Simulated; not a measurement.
# Li3PrBi, r2SCAN: a self-consistent calculation at fixed positions

Program: an electronic-structure code (development build), plane waves with its own PAW datasets. The cell is a crystal's, with a point defect. It was generated, and needn't be a real material.

## Input

Lengths are in Å, energies in eV and positions fractional. Keys for the starting density, mixing and convergence are left out.

```yaml
crystal:
  lattice:
    - [2.369886, 3.983384, -0.03175]
    - [-2.30843, 3.947902, -0.110127]
    - [0.124857, -0.13049, 7.511076]
  atoms:
    - { symbol: Li, position: [0.38699, 0.336661, 0.601656] }
    - { symbol: Li, position: [0.69359, 0.600656, 0.342896] }
    - { symbol: Li, position: [0.991477, 0.008529, 0.510749] }
    - { symbol: Pr, position: [0.011889, 0.009075, 0.967016] }
    - { symbol: Bi, position: [0.301542, 0.407914, 0.256784] }
kpoints:
  mp_grid: { grid: [5, 5, 3], shift: [0.0, 0.0, 0.5] }
magnetization:
  spin_polarized: false
scf:
  occupations: { method: fermi_dirac }
  lower_state_search: standard
hamiltonian:
  pseudopotentials: { kind: paw }
  xc: r2scan
basis:
  ecutwfc: 500
```

## Result

- Free energy: -19974.5297 eV per cell, -3994.9059 eV per atom (its zero depends on the PAW datasets)
- Energy extrapolated to zero smearing: -19974.3074 eV per cell
- Valence electrons: 37
- k-points at the start of the run: 38
- Spin: not polarised

Electrons near each atom are the smooth valence density's integral over a sphere (radii in Å: Li 1.40, Pr 1.40, Bi 1.40). The spheres may overlap, only waves up to 11 Å⁻¹ are summed, and the values aren't ionic charges.

| Atom | Electrons |
|---|---|
| Li 1 | 2.61 |
| Li 2 | 2.87 |
| Li 3 | 2.51 |
| Pr 4 | 10.29 |
| Bi 5 | 13.08 |

Long-wave Fourier components of the smooth valence density, as its integral over the cell times exp(-iG·r), in electrons:

| h k l | d, Å | Re | Im |
|---|---|---|---|
| 0 0 1 | 7.504 | 3.89 | -11.6 |
| 1 0 0 | 4.056 | 4.15 | -9.71 |
| 0 1 0 | 3.999 | -1.76 | -6.75 |
| 1 1 0 | 3.963 | 6.11 | 8.93 |
| 0 0 2 | 3.752 | -1.53 | 3.29 |
| 0 1 -1 | 3.600 | 9.99 | -9.63 |
| 1 0 1 | 3.585 | -0.04 | 3.92 |
| 1 1 -1 | 3.557 | -1.12 | -5.83 |
| 1 0 -1 | 3.552 | 12.9 | -4.45 |
| 0 1 1 | 3.463 | 3.68 | 10.5 |
| 1 1 1 | 3.454 | 11.5 | 2.31 |
| 0 1 -2 | 2.803 | 14.7 | 1.85 |
| 1 1 -2 | 2.775 | 5.45 | -7.80 |
| 1 0 2 | 2.770 | 6.65 | 7.72 |

This state isn't known to be the ground state.
